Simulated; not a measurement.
# Mn2S4Cs4, LDA: a self-consistent calculation at fixed positions

Program: an electronic-structure code (development build), plane waves with its own PAW datasets. The cell is a known structure type with other elements put in, at an estimated volume. It was generated, and needn't be a real material.

## Input

Lengths are in Å, energies in eV and positions fractional. Keys for the starting density, mixing and convergence are left out.

```yaml
crystal:
  lattice:
    - [0.0, 0.0, 6.51096]
    - [7.304414, 0.0, 0.0]
    - [3.652207, 6.657428, -3.25548]
  atoms:
    - { symbol: Mn, position: [0.25, 0.0, 0.0] }
    - { symbol: Mn, position: [0.75, 0.0, 0.0] }
    - { symbol: S, position: [0.8965, 0.2988, 0.793] }
    - { symbol: S, position: [0.1035, 0.7012, 0.207] }
    - { symbol: S, position: [0.6035, 0.0918, 0.207] }
    - { symbol: S, position: [0.3965, 0.9082, 0.793] }
    - { symbol: Cs, position: [0.1478, 0.1972, 0.2956] }
    - { symbol: Cs, position: [0.8522, 0.8028, 0.7044] }
    - { symbol: Cs, position: [0.3522, 0.4928, 0.7044] }
    - { symbol: Cs, position: [0.6478, 0.5072, 0.2956] }
kpoints:
  mp_grid: { grid: [3, 3, 3], shift: [0.0, 0.0, 0.0] }
magnetization:
  spin_polarized: false
scf:
  occupations: { method: fermi_dirac }
  lower_state_search: "off"
hamiltonian:
  pseudopotentials: { kind: paw }
  xc: lda
basis:
  ecutwfc: 420
```

## Result

- Free energy: -33184.3188 eV per cell, -3318.4319 eV per atom (its zero depends on the PAW datasets)
- Energy extrapolated to zero smearing: -33184.0596 eV per cell
- Valence electrons: 90
- k-points at the start of the run: 8
- Spin: not polarised

Electrons near each atom are the smooth valence density's integral over a sphere (radii in Å: Mn 1.40, S 1.32, Cs 1.40). The spheres may overlap, only waves up to 11 Å⁻¹ are summed, and the values aren't ionic charges.

| Atom | Electrons |
|---|---|
| Mn 1 | 14.07 |
| Mn 2 | 14.07 |
| S 3 | 5.19 |
| S 4 | 5.19 |
| S 5 | 5.19 |
| S 6 | 5.19 |
| Cs 7 | 6.69 |
| Cs 8 | 6.69 |
| Cs 9 | 6.69 |
| Cs 10 | 6.69 |

Long-wave Fourier components of the smooth valence density, as its integral over the cell times exp(-iG·r), in electrons:

| h k l | d, Å | Re | Im |
|---|---|---|---|
| 0 0 1 | 6.657 | 25.3 | 0.00 |
| 0 1 0 | 6.404 | 23.7 | 0.00 |
| 0 1 1 | 6.404 | 23.7 | 0.00 |
| 1 1 1 | 3.925 | -0.67 | 0.00 |
| 1 1 -1 | 3.925 | 0.67 | 0.00 |
| 1 -1 0 | 3.925 | 0.67 | 0.00 |
| 1 -1 -2 | 3.925 | -0.67 | 0.00 |
| 0 1 2 | 3.793 | 30.6 | 0.00 |
| 0 1 -1 | 3.793 | 30.6 | 0.00 |
| 0 2 1 | 3.652 | 5.87 | 0.00 |
| 0 0 2 | 3.329 | -0.98 | 0.00 |
| 2 0 -1 | 3.256 | 4.32 | 0.00 |
| 0 2 0 | 3.202 | 20.3 | 0.00 |
| 0 2 2 | 3.202 | 20.3 | 0.00 |

This state isn't known to be the ground state.
